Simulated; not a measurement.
# Bi4La2Au2, a composed functional: a self-consistent calculation at fixed positions

Program: an electronic-structure code (development build), plane waves with its own PAW datasets. The cell is a known structure type with other elements put in, then strained and with its atoms displaced. It was generated, and needn't be a real material.

## Input

Lengths are in Å, energies in eV and positions fractional. Keys for the starting density, mixing and convergence are left out.

```yaml
crystal:
  lattice:
    - [4.870707, 0.068928, 0.086165]
    - [0.068928, 4.673472, -0.020978]
    - [0.18519, -0.045088, 10.207143]
  atoms:
    - { symbol: Bi, position: [0.27023, 0.312214, 0.82427] }
    - { symbol: Bi, position: [0.634177, 0.784582, 0.213848] }
    - { symbol: La, position: [0.704689, 0.782725, 0.729371] }
    - { symbol: La, position: [0.194047, 0.247688, 0.224337] }
    - { symbol: Bi, position: [0.714279, 0.250712, 0.454735] }
    - { symbol: Bi, position: [0.233222, 0.676297, 0.494583] }
    - { symbol: Au, position: [0.723898, 0.216337, 0.978384] }
    - { symbol: Au, position: [0.229654, 0.717453, 0.000776] }
kpoints:
  mp_grid: { grid: [4, 4, 2], shift: [0.5, 0.0, 0.5] }
magnetization:
  spin_polarized: false
scf:
  occupations: { method: fermi_dirac, width: 0.0321 }
  lower_state_search: "off"
hamiltonian:
  pseudopotentials: { kind: paw }
  xc: { exchange: rpbe, correlation: lyp }
basis:
  ecutwfc: 420
```

## Result

- Free energy: -88394.6466 eV per cell, -11049.3308 eV per atom (its zero depends on the PAW datasets)
- Energy extrapolated to zero smearing: -88394.6393 eV per cell
- Valence electrons: 120
- k-points at the start of the run: 16
- Spin: not polarised

Electrons near each atom are the smooth valence density's integral over a sphere (radii in Å: Bi 1.40, La 1.40, Au 1.40). The spheres may overlap, only waves up to 11 Å⁻¹ are summed, and the values aren't ionic charges.

| Atom | Electrons |
|---|---|
| Bi 1 | 13.02 |
| Bi 2 | 12.94 |
| La 3 | 8.19 |
| La 4 | 8.27 |
| Bi 5 | 12.93 |
| Bi 6 | 12.92 |
| Au 7 | 17.81 |
| Au 8 | 17.88 |

Long-wave Fourier components of the smooth valence density, as its integral over the cell times exp(-iG·r), in electrons:

| h k l | d, Å | Re | Im |
|---|---|---|---|
| 0 0 1 | 10.202 | 18.4 | -3.18 |
| 0 0 2 | 5.101 | 21.2 | 11.2 |
| 1 0 0 | 4.867 | -10.6 | -3.02 |
| 0 1 0 | 4.672 | -5.31 | -0.78 |
| 1 0 1 | 4.455 | 4.80 | -2.37 |
| 1 0 -1 | 4.332 | -6.79 | -6.35 |
| 0 1 -1 | 4.263 | -2.49 | 1.02 |
| 0 1 1 | 4.232 | 9.34 | -7.03 |
| 1 0 2 | 3.586 | 7.19 | -3.03 |
| 0 1 -2 | 3.462 | -23.1 | 1.51 |
| 1 0 -2 | 3.459 | 2.57 | -2.88 |
| 0 1 2 | 3.429 | 13.4 | -5.37 |
| 1 1 0 | 3.421 | 15.8 | 13.8 |
| 0 0 3 | 3.401 | -4.81 | 2.64 |

This state isn't known to be the ground state.
